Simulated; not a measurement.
# Fe2B8, a composed functional: a self-consistent calculation at fixed positions

Program: an electronic-structure code (development build), plane waves with its own PAW datasets. The cell is a slab in vacuum. It was generated, and needn't be a real material.

## Input

Lengths are in Å, energies in eV and positions fractional. Keys for the starting density, mixing and convergence are left out.

```yaml
crystal:
  lattice:
    - [6.102643, 0.0, 0.0]
    - [0.045772, 4.565641, 0.0]
    - [0.0, 0.0, 11.707651]
  atoms:
    - { symbol: Fe, position: [0.122971, 0.005067, 0.10804] }
    - { symbol: Fe, position: [0.62796, 0.513665, 0.107844] }
    - { symbol: B, position: [0.900239, 0.269189, 0.183327] }
    - { symbol: B, position: [0.363217, 0.743857, 0.049034] }
    - { symbol: B, position: [0.865131, 0.744371, 0.045148] }
    - { symbol: B, position: [0.399127, 0.262105, 0.183515] }
    - { symbol: B, position: [0.90494, 0.355206, 0.027112] }
    - { symbol: B, position: [0.338576, 0.675811, 0.195199] }
    - { symbol: B, position: [0.856995, 0.856423, 0.202971] }
    - { symbol: B, position: [0.413253, 0.157913, 0.029999] }
kpoints:
  mp_grid: { grid: [3, 4, 1], shift: [0.5, 0.5, 0.0] }
magnetization:
  spin_polarized: false
scf:
  occupations: { method: fermi_dirac }
  lower_state_search: "off"
hamiltonian:
  pseudopotentials: { kind: paw }
  xc:
    exchange: { pbe: { weight: 1.0, kappa: 0.902, mu: 0.1435 } }
    correlation: pbesol
basis:
  ecutwfc: 420
```

## Result

- Free energy: -10128.8191 eV per cell, -1012.8819 eV per atom (its zero depends on the PAW datasets)
- Energy extrapolated to zero smearing: -10128.6793 eV per cell
- Valence electrons: 56
- k-points at the start of the run: 6
- Spin: not polarised

Electrons near each atom are the smooth valence density's integral over a sphere (radii in Å: Fe 1.40, B 1.15). The spheres may overlap, only waves up to 11 Å⁻¹ are summed, and the values aren't ionic charges.

| Atom | Electrons |
|---|---|
| Fe 1 | 16.49 |
| Fe 2 | 16.54 |
| B 3 | 2.63 |
| B 4 | 2.82 |
| B 5 | 2.78 |
| B 6 | 2.60 |
| B 7 | 2.63 |
| B 8 | 2.61 |
| B 9 | 2.48 |
| B 10 | 2.52 |

Long-wave Fourier components of the smooth valence density, as its integral over the cell times exp(-iG·r), in electrons:

| h k l | d, Å | Re | Im |
|---|---|---|---|
| 0 0 1 | 11.708 | 39.3 | -32.7 |
| 1 0 0 | 6.102 | 0.52 | 0.23 |
| 0 0 2 | 5.854 | 7.60 | -39.1 |
| 1 0 1 | 5.411 | 0.25 | -0.15 |
| 1 0 -1 | 5.411 | 0.23 | 0.57 |
| 0 1 0 | 4.566 | -0.33 | 0.90 |
| 0 1 1 | 4.254 | 0.19 | 0.73 |
| 0 1 -1 | 4.254 | -0.91 | 0.65 |
| 1 0 2 | 4.224 | -0.13 | 0.03 |
| 1 0 -2 | 4.224 | -0.14 | 0.45 |
| 0 0 3 | 3.903 | -12.7 | -24.9 |
| 1 1 0 | 3.673 | 16.5 | -18.5 |
| 1 -1 0 | 3.638 | 17.9 | -16.6 |
| 0 1 2 | 3.600 | 0.47 | 0.61 |

This state isn't known to be the ground state.
